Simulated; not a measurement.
# LiAl2O6Bi, a composed functional: a self-consistent calculation at fixed positions

Program: an electronic-structure code (development build), plane waves with its own PAW datasets. The cell is a known structure type with other elements put in, then strained and with its atoms displaced. It was generated, and needn't be a real material.

## Input

Lengths are in Å, energies in eV and positions fractional. Keys for the starting density, mixing and convergence are left out.

```yaml
crystal:
  lattice:
    - [5.17001, -0.047596, 0.025598]
    - [-2.626224, 4.589478, -0.013436]
    - [0.03592, -0.001032, 7.453775]
  atoms:
    - { symbol: Li, position: [0.023655, 0.998828, 0.995525] }
    - { symbol: Al, position: [0.306838, 0.650484, 0.013626] }
    - { symbol: Al, position: [0.640162, 0.31064, 0.006131] }
    - { symbol: O, position: [0.966189, 0.611715, 0.128189] }
    - { symbol: O, position: [0.354798, 0.336133, 0.126587] }
    - { symbol: O, position: [0.652307, 0.021141, 0.126452] }
    - { symbol: O, position: [0.365193, 0.012986, 0.871274] }
    - { symbol: O, position: [0.651099, 0.649296, 0.852605] }
    - { symbol: O, position: [0.009528, 0.335502, 0.857201] }
    - { symbol: Bi, position: [0.004778, 0.000414, 0.485669] }
kpoints:
  mp_grid: { grid: [3, 2, 1], shift: [0, 0, 0] }
magnetization:
  spin_polarized: false
scf:
  occupations: { method: gaussian, width: 0.0589 }
hamiltonian:
  pseudopotentials: { kind: paw }
  xc: { preset: r2scan0, exx: 0.07 }
basis:
  ecutwfc: 500
```

## Result

The hybrid ran on the mesh above. Its free energy and density were then corrected to a 4×4×3 mesh, by adding the change that an r2SCAN run showed between the two meshes.

- Free energy: -17101.6323 eV per cell, -1710.1632 eV per atom (its zero depends on the PAW datasets)
- Valence electrons: 60
- k-points at the start of the run: 4
- Spin: not polarised

Electrons near each atom are the smooth valence density's integral over a sphere (radii in Å: Li 1.40, Al 1.40, O 0.95, Bi 1.40). The spheres may overlap, only waves up to 11 Å⁻¹ are summed, and the values aren't ionic charges.

| Atom | Electrons |
|---|---|
| Li 1 | 3.50 |
| Al 2 | 2.87 |
| Al 3 | 4.06 |
| O 4 | 5.65 |
| O 5 | 5.66 |
| O 6 | 5.60 |
| O 7 | 5.61 |
| O 8 | 5.44 |
| O 9 | 5.50 |
| Bi 10 | 12.25 |

Long-wave Fourier components of the smooth valence density, as its integral over the cell times exp(-iG·r), in electrons:

| h k l | d, Å | Re | Im |
|---|---|---|---|
| 0 0 1 | 7.454 | 17.6 | -0.45 |
| 0 1 0 | 4.565 | 9.62 | -2.83 |
| 1 -1 0 | 4.534 | 9.60 | -1.30 |
| 1 0 0 | 4.463 | 9.07 | 0.45 |
| 0 1 -1 | 3.893 | -8.49 | -1.55 |
| 0 1 1 | 3.893 | -10.0 | -2.33 |
| 1 -1 1 | 3.889 | -11.2 | -0.46 |
| 1 -1 -1 | 3.859 | -8.69 | -1.14 |
| 1 0 1 | 3.844 | -9.49 | -0.56 |
| 1 0 -1 | 3.815 | -10.5 | 1.14 |
| 0 0 2 | 3.727 | 9.40 | 1.09 |
| 1 -1 2 | 2.891 | 7.36 | 1.24 |
| 0 1 -2 | 2.887 | 10.9 | -2.81 |
| 0 1 2 | 2.887 | 9.19 | 2.31 |

This state isn't known to be the ground state.
